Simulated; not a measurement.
# ErMn3, r2SCAN +U: a self-consistent calculation at fixed positions

Program: an electronic-structure code (development build), plane waves with its own PAW datasets. The cell is a known structure type with other elements put in, at an estimated volume. It was generated, and needn't be a real material.

## Input

Lengths are in Å, energies in eV and positions fractional. Keys for the starting density, mixing and convergence are left out.

```yaml
crystal:
  lattice:
    - [0.0, 3.52353029, 3.52353029]
    - [3.52353029, 0.0, 3.52353029]
    - [3.52353029, 3.52353029, 0.0]
  atoms:
    - { symbol: Er, position: [0.0, 0.0, 0.0], spin: 3.0 }
    - { symbol: Mn, position: [0.25, 0.25, 0.25], spin: 4.5 }
    - { symbol: Mn, position: [0.75, 0.75, 0.75], spin: 4.5 }
    - { symbol: Mn, position: [0.5, 0.5, 0.5], spin: 4.5 }
kpoints:
  mp_grid: { grid: [5, 5, 5], shift: [0.0, 0.0, 0.0] }
magnetization:
  spin_polarized: true
scf:
  occupations: { method: fermi_dirac }
hamiltonian:
  pseudopotentials: { kind: paw }
  xc: r2scan
  hubbard:
    projectors: all-electron-ortho-atomic
    sites:
      - { species: Er, l: f, u_eff: 5.66 }
      - { species: Mn, l: d, u_eff: 6.48 }
basis:
  ecutwfc: 500
```

## Result

- Free energy: -23807.7474 eV per cell, -5951.9369 eV per atom (its zero depends on the PAW datasets)
- Energy extrapolated to zero smearing: -23807.7241 eV per cell
- Valence electrons: 67
- k-points at the start of the run: 63 (the crystal's symmetry wasn't imposed)
- Spin: collinear
- Total spin moment of the cell: about 8.4 μB

Electrons near each atom are the smooth valence density's integral over a sphere (radii in Å: Er 1.40, Mn 1.40). The spheres may overlap, only waves up to 11 Å⁻¹ are summed, and the values aren't ionic charges. The spin moments are the program's own, from other spheres that don't overlap.

| Atom | Electrons | Spin moment, μB |
|---|---|---|
| Er 1 | 19.87 | 3.19 |
| Mn 2 | 13.87 | 4.90 |
| Mn 3 | 13.87 | 4.90 |
| Mn 4 | 13.79 | -4.91 |

Long-wave Fourier components of the smooth valence density, as its integral over the cell times exp(-iG·r), in electrons:

| h k l | d, Å | Re | Im |
|---|---|---|---|
| 0 0 1 | 4.069 | 4.96 | 0.00 |
| 0 1 0 | 4.069 | 4.96 | 0.00 |
| 1 0 0 | 4.069 | 4.96 | 0.00 |
| 1 1 1 | 4.069 | 4.96 | 0.00 |
| 0 1 1 | 3.523 | 4.56 | 0.00 |
| 1 0 1 | 3.523 | 4.56 | 0.00 |
| 1 1 0 | 3.523 | 4.56 | 0.00 |
| 0 1 -1 | 2.491 | 39.5 | 0.00 |
| 1 0 -1 | 2.491 | 39.5 | 0.00 |
| 1 1 2 | 2.491 | 39.5 | 0.00 |
| 1 -1 0 | 2.491 | 39.5 | 0.00 |
| 1 2 1 | 2.491 | 39.5 | 0.00 |
| 2 1 1 | 2.491 | 39.5 | 0.00 |
| 0 1 2 | 2.125 | 2.92 | 0.00 |

This state isn't known to be the ground state. An open f shell has many self-consistent states, and a run often ends in a higher one.
